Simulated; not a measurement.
# Mo2C3Er2, r2SCAN +U: a self-consistent calculation at fixed positions

Program: an electronic-structure code (development build), plane waves with its own PAW datasets. The cell is strained, with displaced atoms. It was generated, and needn't be a real material.

## Input

Lengths are in Å, energies in eV and positions fractional. Keys for the starting density, mixing and convergence are left out.

```yaml
crystal:
  lattice:
    - [-0.004878, 3.41279, 0.137322]
    - [5.772513, -1.714915, -0.224187]
    - [2.183907, -0.221019, -5.19827]
  atoms:
    - { symbol: Mo, position: [0.093528, 0.280459, 0.682167] }
    - { symbol: Mo, position: [0.853058, 0.698836, 0.342335] }
    - { symbol: C, position: [0.01778, 0.012011, 0.989259] }
    - { symbol: Er, position: [0.396959, 0.795338, 0.840864] }
    - { symbol: Er, position: [0.643313, 0.1925, 0.179458] }
    - { symbol: C, position: [0.767171, 0.524617, 0.725129] }
    - { symbol: C, position: [0.214238, 0.47102, 0.281022] }
kpoints:
  mp_grid: { grid: [6, 4, 4], shift: [0.5, 0.0, 0.0] }
magnetization:
  spin_polarized: false
scf:
  occupations: { method: fermi_dirac }
hamiltonian:
  pseudopotentials: { kind: paw }
  xc: r2scan
  hubbard:
    projectors: all-electron-ortho-atomic
    sites: [{ species: Er, l: f, u_eff: 3.39 }]
basis:
  ecutwfc: 500
```

## Result

- Free energy: -34881.0158 eV per cell, -4983.0023 eV per atom (its zero depends on the PAW datasets)
- Energy extrapolated to zero smearing: -34880.9071 eV per cell
- Valence electrons: 84
- k-points at the start of the run: 48
- Spin: not polarised

Electrons near each atom are the smooth valence density's integral over a sphere (radii in Å: Mo 1.40, C 1.06, Er 1.40). The spheres may overlap, only waves up to 11 Å⁻¹ are summed, and the values aren't ionic charges.

| Atom | Electrons |
|---|---|
| Mo 1 | 13.29 |
| Mo 2 | 13.01 |
| C 3 | 4.26 |
| Er 4 | 20.20 |
| Er 5 | 20.20 |
| C 6 | 3.86 |
| C 7 | 3.80 |

Eigenvalues of the Hubbard occupation matrices (for one spin):

- Er 4 4f: 0.01 0.83 0.97 0.98 0.99 0.99 0.99
- Er 5 4f: 0.01 0.83 0.96 0.98 0.99 0.99 0.99

Long-wave Fourier components of the smooth valence density, as its integral over the cell times exp(-iG·r), in electrons:

| h k l | d, Å | Re | Im |
|---|---|---|---|
| 0 1 0 | 5.258 | 2.87 | -0.28 |
| 0 0 1 | 5.125 | 9.61 | -0.08 |
| 0 1 1 | 4.788 | -0.26 | 0.36 |
| 1 0 0 | 3.268 | -6.17 | 4.58 |
| 1 -1 0 | 3.210 | -16.2 | 5.19 |
| 0 1 -1 | 3.088 | 21.8 | 1.00 |
| 1 -1 -1 | 3.010 | 4.87 | 1.02 |
| 0 2 1 | 2.869 | -22.9 | -0.53 |
| 1 0 1 | 2.819 | 8.54 | -1.35 |
| 0 1 2 | 2.804 | -29.9 | 3.31 |
| 1 0 -1 | 2.696 | -32.4 | -1.65 |
| 0 2 0 | 2.629 | -26.6 | -3.36 |
| 0 0 2 | 2.562 | -22.0 | 3.23 |
| 1 -2 -1 | 2.536 | 38.3 | -2.21 |

This state isn't known to be the ground state.
